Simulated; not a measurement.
# Cu2K2O4, RPBE +U: a self-consistent calculation at fixed positions

Program: an electronic-structure code (development build), plane waves with its own PAW datasets. The cell matches entry 1530993 of the Crystallography Open Database, at 1.019 times its volume per atom.

## Input

Lengths are in Å, energies in eV and positions fractional. Keys for the starting density, mixing and convergence are left out.

```yaml
crystal:
  lattice:
    - [4.40234, 0.0, 0.0]
    - [2.20117, -5.886054, 0.0]
    - [0.0, 0.0, -5.450852]
  atoms:
    - { symbol: Cu, position: [0.0059, 0.9882, 0.75] }
    - { symbol: Cu, position: [0.9941, 0.0118, 0.25] }
    - { symbol: K, position: [0.3005, 0.399, 0.75] }
    - { symbol: K, position: [0.6995, 0.601, 0.25] }
    - { symbol: O, position: [0.1049, 0.7902, 0.0] }
    - { symbol: O, position: [0.8951, 0.2098, 0.5] }
    - { symbol: O, position: [0.8951, 0.2098, 0.0] }
    - { symbol: O, position: [0.1049, 0.7902, 0.5] }
kpoints:
  mp_grid: { grid: [5, 3, 4], shift: [0.0, 0.0, 0.0] }
magnetization:
  spin_polarized: false
scf:
  occupations: { method: tetrahedron }
hamiltonian:
  pseudopotentials: { kind: paw }
  xc: rpbe
  hubbard:
    projectors: all-electron-ortho-atomic
    sites:
      - { species: Cu, l: d, u_eff: 2.23 }
      - { species: O, l: p, u_eff: 0.0 }
    v: [{ species: [Cu, O], l: [d, p], v: 1.2, r_cut: 2.152 }]
basis:
  ecutwfc: 420
```

## Result

- Free energy: -18619.6936 eV per cell, -2327.4617 eV per atom (its zero depends on the PAW datasets)
- Valence electrons: 80
- k-points at the start of the run: 24
- Spin: not polarised

Electrons near each atom are the smooth valence density's integral over a sphere (radii in Å: Cu 1.40, K 1.40, O 0.95). The spheres may overlap, only waves up to 11 Å⁻¹ are summed, and the values aren't ionic charges.

| Atom | Electrons |
|---|---|
| Cu 1 | 19.81 |
| Cu 2 | 19.81 |
| K 3 | 7.86 |
| K 4 | 7.86 |
| O 5 | 5.64 |
| O 6 | 5.64 |
| O 7 | 5.64 |
| O 8 | 5.64 |

Long-wave Fourier components of the smooth valence density, as its integral over the cell times exp(-iG·r), in electrons:

| h k l | d, Å | Re | Im |
|---|---|---|---|
| 0 1 0 | 5.886 | 28.4 | 0.00 |
| 1 0 0 | 4.123 | 44.8 | 0.00 |
| 1 1 0 | 4.123 | 44.8 | 0.00 |
| 0 1 1 | 3.999 | 5.08 | 0.00 |
| 0 1 -1 | 3.999 | -5.08 | 0.00 |
| 1 0 1 | 3.288 | 11.6 | 0.00 |
| 1 0 -1 | 3.288 | -11.6 | 0.00 |
| 1 1 1 | 3.288 | -11.6 | 0.00 |
| 1 1 -1 | 3.288 | 11.6 | 0.00 |
| 0 2 0 | 2.943 | 15.4 | 0.00 |
| 1 2 0 | 2.929 | 29.3 | 0.00 |
| 1 -1 0 | 2.929 | 29.3 | 0.00 |
| 0 0 2 | 2.725 | -19.8 | 0.00 |
| 0 2 1 | 2.590 | -12.3 | 0.00 |

This state isn't known to be the ground state.
